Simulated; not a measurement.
# FeSnTi, a composed functional: a self-consistent calculation at fixed positions

Program: an electronic-structure code (development build), plane waves with its own PAW datasets. The cell is strained, with displaced atoms. It was generated, and needn't be a real material.

## Input

Lengths are in Å, energies in eV and positions fractional. Keys for the starting density, mixing and convergence are left out.

```yaml
crystal:
  lattice:
    - [0.005697, 3.239928, 3.202046]
    - [3.198826, 0.012594, 3.195149]
    - [3.269009, 3.303214, -0.057588]
  atoms:
    - { symbol: Fe, position: [0.021733, 0.99182, 0.026767], spin: 4.0 }
    - { symbol: Sn, position: [0.532973, 0.470606, 0.490015] }
    - { symbol: Ti, position: [0.23283, 0.231298, 0.255273], spin: 1.0 }
kpoints:
  mp_grid: { grid: [3, 3, 3], shift: [0, 0, 0] }
magnetization:
  spin_polarized: true
scf:
  occupations: { method: fermi_dirac }
hamiltonian:
  pseudopotentials: { kind: paw }
  xc:
    exchange: pbe
    correlation: pbe
    exx: { coeff: 0.149, omega: 0.26 }
basis:
  ecutwfc: 420
```

## Result

The hybrid ran on the mesh above. Its free energy and density were then corrected to a 5×5×5 mesh, by adding the change that a PBE run showed between the two meshes.

- Free energy: -13004.0038 eV per cell, -4334.6679 eV per atom (its zero depends on the PAW datasets)
- Valence electrons: 42
- k-points at the start of the run: 14
- Spin: collinear
- Total spin moment of the cell: about 2.9 μB

Electrons near each atom are the smooth valence density's integral over a sphere (radii in Å: Fe 1.40, Sn 1.40, Ti 1.40). The spheres may overlap, only waves up to 11 Å⁻¹ are summed, and the values aren't ionic charges. The spin moments are the program's own, from other spheres that don't overlap.

| Atom | Electrons | Spin moment, μB |
|---|---|---|
| Fe 1 | 15.12 | 3.08 |
| Sn 2 | 12.39 | 0.02 |
| Ti 3 | 10.82 | -0.25 |

Long-wave Fourier components of the smooth valence density, as its integral over the cell times exp(-iG·r), in electrons:

| h k l | d, Å | Re | Im |
|---|---|---|---|
| 0 0 1 | 3.816 | 2.50 | -11.2 |
| 1 1 1 | 3.727 | 0.93 | 4.60 |
| 1 0 0 | 3.719 | 4.05 | -8.06 |
| 0 1 0 | 3.707 | 4.11 | -9.38 |
| 1 0 1 | 3.264 | 12.3 | -5.48 |
| 0 1 1 | 3.230 | 12.5 | 0.11 |
| 1 1 0 | 3.227 | 13.0 | -2.98 |
| 1 1 2 | 2.323 | 20.6 | -2.36 |
| 0 1 -1 | 2.312 | 21.2 | 3.70 |
| 1 0 -1 | 2.306 | 21.2 | -0.57 |
| 2 1 1 | 2.277 | 20.1 | -3.00 |
| 1 -1 0 | 2.270 | 20.5 | -4.15 |
| 1 2 1 | 2.261 | 20.3 | 1.18 |
| 1 0 2 | 1.989 | 2.02 | 1.35 |

This state isn't known to be the ground state.
